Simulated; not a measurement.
# Yb2Br4, BLYP: a self-consistent calculation at fixed positions

Program: an electronic-structure code (development build), plane waves with its own PAW datasets. The cell matches entry 1534245 of the Crystallography Open Database, at 0.985 times its volume per atom.

## Input

Lengths are in Å, energies in eV and positions fractional. Keys for the starting density, mixing and convergence are left out.

```yaml
crystal:
  lattice:
    - [6.59655667, 0.0, 0.0]
    - [0.0, 6.89504339, 0.0]
    - [0.0, 0.0, 4.34795666]
  atoms:
    - { symbol: Yb, position: [0.0, 0.0, 0.0] }
    - { symbol: Yb, position: [0.5, 0.5, 0.5] }
    - { symbol: Br, position: [0.2636, 0.3417, 0.0] }
    - { symbol: Br, position: [0.7364, 0.6583, 0.0] }
    - { symbol: Br, position: [0.7636, 0.1583, 0.5] }
    - { symbol: Br, position: [0.2364, 0.8417, 0.5] }
kpoints:
  mp_grid: { grid: [3, 3, 4], shift: [0.5, 0.5, 0.5] }
magnetization:
  spin_polarized: false
scf:
  occupations: { method: fermi_dirac, width: 0.0162 }
  lower_state_search: "off"
hamiltonian:
  pseudopotentials: { kind: paw }
  xc: blyp
basis:
  ecutwfc: 420
```

## Result

- Free energy: -38827.6365 eV per cell, -6471.2728 eV per atom (its zero depends on the PAW datasets)
- Energy extrapolated to zero smearing: -38827.6365 eV per cell
- Valence electrons: 76
- k-points at the start of the run: 8
- Spin: not polarised

Electrons near each atom are the smooth valence density's integral over a sphere (radii in Å: Yb 1.40, Br 1.40). The spheres may overlap, only waves up to 11 Å⁻¹ are summed, and the values aren't ionic charges.

| Atom | Electrons |
|---|---|
| Yb 1 | 22.08 |
| Yb 2 | 22.08 |
| Br 3 | 6.16 |
| Br 4 | 6.16 |
| Br 5 | 6.16 |
| Br 6 | 6.16 |

Long-wave Fourier components of the smooth valence density, as its integral over the cell times exp(-iG·r), in electrons:

| h k l | d, Å | Re | Im |
|---|---|---|---|
| 1 1 0 | 4.766 | 41.0 | 0.00 |
| 1 -1 0 | 4.766 | 41.0 | 0.00 |
| 0 1 1 | 3.678 | 28.0 | 0.00 |
| 0 1 -1 | 3.678 | 28.0 | 0.00 |
| 1 0 1 | 3.630 | 35.0 | 0.00 |
| 1 0 -1 | 3.630 | 35.0 | 0.00 |
| 0 2 0 | 3.447 | 29.7 | 0.00 |
| 2 0 0 | 3.298 | 21.5 | 0.00 |
| 1 1 1 | 3.212 | -10.9 | 0.00 |
| 1 1 -1 | 3.212 | -10.9 | 0.00 |
| 1 -1 1 | 3.212 | 10.9 | 0.00 |
| 1 -1 -1 | 3.212 | 10.9 | 0.00 |
| 1 2 0 | 3.055 | 10.9 | 0.00 |
| 1 -2 0 | 3.055 | -10.9 | 0.00 |

This state isn't known to be the ground state.
